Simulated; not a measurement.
# Tl2S4Ni4, LDA +U: a self-consistent calculation at fixed positions

Program: an electronic-structure code (development build), plane waves with its own PAW datasets. The cell is a known structure type with other elements put in, at an estimated volume. It was generated, and needn't be a real material.

## Input

Lengths are in Å, energies in eV and positions fractional. Keys for the starting density, mixing and convergence are left out.

```yaml
crystal:
  lattice:
    - [3.70417856, 3.70417856, 0.0]
    - [5.55626734, 1.85208878, -6.49691105]
    - [1.85208878, 5.55626734, -6.49691105]
  atoms:
    - { symbol: Tl, position: [0.0, 0.0, 0.0] }
    - { symbol: Tl, position: [0.5, 0.5, 0.5] }
    - { symbol: S, position: [0.2074, 0.1463, 0.1463] }
    - { symbol: S, position: [0.7074, 0.6463, 0.6463] }
    - { symbol: S, position: [0.2926, 0.3537, 0.3537] }
    - { symbol: S, position: [0.7926, 0.8537, 0.8537] }
    - { symbol: Ni, position: [0.25, 0.0, 0.5] }
    - { symbol: Ni, position: [0.75, 0.5, 0.0] }
    - { symbol: Ni, position: [0.25, 0.5, 0.0] }
    - { symbol: Ni, position: [0.75, 0.0, 0.5] }
kpoints:
  mp_grid: { grid: [5, 4, 4], shift: [0.0, 0.0, 0.0] }
magnetization:
  spin_polarized: false
scf:
  occupations: { method: fermi_dirac }
hamiltonian:
  pseudopotentials: { kind: paw }
  xc: lda
  hubbard:
    projectors: all-electron-ortho-atomic
    sites:
      - { species: Ni, l: d, u_eff: 1.33 }
      - { species: S, l: p, u_eff: 0.0 }
    v: [{ species: [Ni, S], l: [d, p], v: 1.01, r_cut: 2.748 }]
basis:
  ecutwfc: 420
```

## Result

- Free energy: -48866.4246 eV per cell, -4886.6425 eV per atom (its zero depends on the PAW datasets)
- Energy extrapolated to zero smearing: -48866.2810 eV per cell
- Valence electrons: 122
- k-points at the start of the run: 27
- Spin: not polarised

Electrons near each atom are the smooth valence density's integral over a sphere (radii in Å: Tl 1.40, S 1.32, Ni 1.38). The spheres may overlap, only waves up to 11 Å⁻¹ are summed, and the values aren't ionic charges.

| Atom | Electrons |
|---|---|
| Tl 1 | 11.22 |
| Tl 2 | 11.22 |
| S 3 | 5.40 |
| S 4 | 5.40 |
| S 5 | 5.40 |
| S 6 | 5.40 |
| Ni 7 | 17.98 |
| Ni 8 | 17.98 |
| Ni 9 | 17.98 |
| Ni 10 | 17.98 |

Long-wave Fourier components of the smooth valence density, as its integral over the cell times exp(-iG·r), in electrons:

| h k l | d, Å | Re | Im |
|---|---|---|---|
| 0 1 1 | 6.497 | -50.4 | 0.00 |
| 1 0 1 | 3.562 | 8.17 | 0.00 |
| 1 1 2 | 3.562 | 8.17 | 0.00 |
| 1 1 0 | 3.562 | 8.17 | 0.00 |
| 1 2 1 | 3.562 | 8.17 | 0.00 |
| 0 2 2 | 3.248 | 61.3 | 0.00 |
| 1 2 3 | 2.815 | 21.2 | 0.00 |
| 1 0 -1 | 2.815 | 21.2 | 0.00 |
| 1 3 2 | 2.815 | 21.2 | 0.00 |
| 1 -1 0 | 2.815 | 21.2 | 0.00 |
| 0 1 -1 | 2.619 | -31.1 | 0.00 |
| 2 2 2 | 2.619 | -31.1 | 0.00 |
| 0 0 2 | 2.429 | 57.3 | 0.00 |
| 0 2 0 | 2.429 | 57.3 | 0.00 |

This state isn't known to be the ground state.
